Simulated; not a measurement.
# In8Pt2Yb2, a composed functional: a self-consistent calculation at fixed positions

Program: an electronic-structure code (development build), plane waves with its own PAW datasets. The cell is strained, with displaced atoms. It was generated, and needn't be a real material.

## Input

Lengths are in Å, energies in eV and positions fractional. Keys for the starting density, mixing and convergence are left out.

```yaml
crystal:
  lattice:
    - [4.363806, 0.039891, -0.006777]
    - [2.107641, -8.435448, 0.046939]
    - [0.011459, 0.045711, -7.42762]
  atoms:
    - { symbol: In, position: [0.491885, 0.001898, 0.996236] }
    - { symbol: In, position: [0.489566, 0.003094, 0.504471] }
    - { symbol: Pt, position: [0.787232, 0.456609, 0.74976] }
    - { symbol: Pt, position: [0.219029, 0.548181, 0.248578] }
    - { symbol: In, position: [0.316774, 0.358526, 0.950676] }
    - { symbol: In, position: [0.686526, 0.638175, 0.450217] }
    - { symbol: In, position: [0.681968, 0.642608, 0.053601] }
    - { symbol: In, position: [0.327624, 0.36751, 0.546429] }
    - { symbol: Yb, position: [0.126132, 0.740222, 0.753687] }
    - { symbol: Yb, position: [0.880154, 0.25641, 0.248771] }
    - { symbol: In, position: [0.940731, 0.135978, 0.744932] }
    - { symbol: In, position: [0.059703, 0.877063, 0.248957] }
kpoints:
  mp_grid: { grid: [4, 2, 3], shift: [0.0, 0.5, 0.0] }
magnetization:
  spin_polarized: false
scf:
  occupations: { method: cold, width: 0.0165 }
  lower_state_search: "off"
hamiltonian:
  pseudopotentials: { kind: paw }
  xc: { exchange: rpw86, correlation: pbe }
basis:
  ecutwfc: 420
```

## Result

- Free energy: -98103.4878 eV per cell, -8175.2907 eV per atom (its zero depends on the PAW datasets)
- Energy extrapolated to zero smearing: -98103.4882 eV per cell
- Valence electrons: 188
- k-points at the start of the run: 12
- Spin: not polarised

Electrons near each atom are the smooth valence density's integral over a sphere (radii in Å: In 1.40, Pt 1.40, Yb 1.40). The spheres may overlap, only waves up to 11 Å⁻¹ are summed, and the values aren't ionic charges.

| Atom | Electrons |
|---|---|
| In 1 | 11.50 |
| In 2 | 11.50 |
| Pt 3 | 17.12 |
| Pt 4 | 17.12 |
| In 5 | 11.63 |
| In 6 | 11.63 |
| In 7 | 11.63 |
| In 8 | 11.64 |
| Yb 9 | 22.01 |
| Yb 10 | 22.02 |
| In 11 | 11.54 |
| In 12 | 11.53 |

Long-wave Fourier components of the smooth valence density, as its integral over the cell times exp(-iG·r), in electrons:

| h k l | d, Å | Re | Im |
|---|---|---|---|
| 0 1 0 | 8.454 | -25.0 | -0.25 |
| 0 0 1 | 7.427 | 0.36 | 0.06 |
| 0 1 -1 | 5.613 | 7.67 | 1.00 |
| 0 1 1 | 5.547 | -6.82 | 0.09 |
| 1 0 0 | 4.243 | 16.1 | -1.47 |
| 0 2 0 | 4.227 | -3.50 | -1.93 |
| 1 1 0 | 4.207 | 9.34 | -1.38 |
| 0 0 2 | 3.714 | -33.5 | -0.54 |
| 1 0 1 | 3.694 | 4.39 | -1.20 |
| 0 2 -1 | 3.693 | 1.43 | 0.51 |
| 1 0 -1 | 3.675 | -3.31 | -0.21 |
| 1 1 -1 | 3.661 | 3.41 | 1.10 |
| 1 1 1 | 3.660 | -4.86 | -0.80 |
| 0 2 1 | 3.655 | -5.03 | 0.13 |

This state isn't known to be the ground state.
